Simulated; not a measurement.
# YNi2Si2, PBE: a self-consistent calculation at fixed positions

Program: an electronic-structure code (development build), plane waves with its own PAW datasets. The cell is a known structure type with other elements put in, then strained and with its atoms displaced. It was generated, and needn't be a real material.

## Input

Lengths are in Å, energies in eV and positions fractional. Keys for the starting density, mixing and convergence are left out.

```yaml
crystal:
  lattice:
    - [0.013766, 3.908674, -0.031538]
    - [3.906495, 0.013766, 0.036079]
    - [1.916011, 1.999786, -4.771126]
  atoms:
    - { symbol: "Y", position: [0.004279, 0.997019, 0.999634] }
    - { symbol: Ni, position: [0.725913, 0.21376, 0.533915] }
    - { symbol: Ni, position: [0.243373, 0.76084, 0.500035] }
    - { symbol: Si, position: [0.39213, 0.361063, 0.244435] }
    - { symbol: Si, position: [0.615815, 0.680869, 0.723928] }
kpoints:
  mp_grid: { grid: [5, 5, 4], shift: [0.5, 0.5, 0.5] }
magnetization:
  spin_polarized: false
scf:
  occupations: { method: fermi_dirac }
  lower_state_search: "off"
hamiltonian:
  pseudopotentials: { kind: paw }
  xc: pbe
basis:
  ecutwfc: 420
```

## Result

- Free energy: -16803.2280 eV per cell, -3360.6456 eV per atom (its zero depends on the PAW datasets)
- Energy extrapolated to zero smearing: -16803.1782 eV per cell
- Valence electrons: 55
- k-points at the start of the run: 50
- Spin: not polarised

Electrons near each atom are the smooth valence density's integral over a sphere (radii in Å: Y 1.40, Ni 1.38, Si 1.40). The spheres may overlap, only waves up to 11 Å⁻¹ are summed, and the values aren't ionic charges.

| Atom | Electrons |
|---|---|
| Y 1 | 8.99 |
| Ni 2 | 18.26 |
| Ni 3 | 18.18 |
| Si 4 | 3.70 |
| Si 5 | 4.31 |

Long-wave Fourier components of the smooth valence density, as its integral over the cell times exp(-iG·r), in electrons:

| h k l | d, Å | Re | Im |
|---|---|---|---|
| 0 0 1 | 4.772 | -24.0 | 3.40 |
| 0 1 0 | 3.639 | 9.02 | 0.72 |
| 1 0 1 | 3.638 | 2.87 | -0.31 |
| 1 0 0 | 3.596 | 2.17 | -0.26 |
| 0 1 1 | 3.592 | 2.40 | 0.26 |
| 1 1 1 | 2.773 | -19.6 | -1.98 |
| 1 -1 0 | 2.753 | -19.8 | -0.45 |
| 0 1 -1 | 2.490 | -1.07 | -1.34 |
| 1 0 2 | 2.487 | 8.86 | -0.38 |
| 1 0 -1 | 2.448 | 8.53 | 0.59 |
| 0 1 2 | 2.445 | 3.04 | 0.32 |
| 1 -1 1 | 2.410 | 27.0 | -2.39 |
| 1 1 0 | 2.399 | 26.8 | 4.13 |
| 1 1 2 | 2.396 | 27.8 | -0.87 |

This state isn't known to be the ground state.
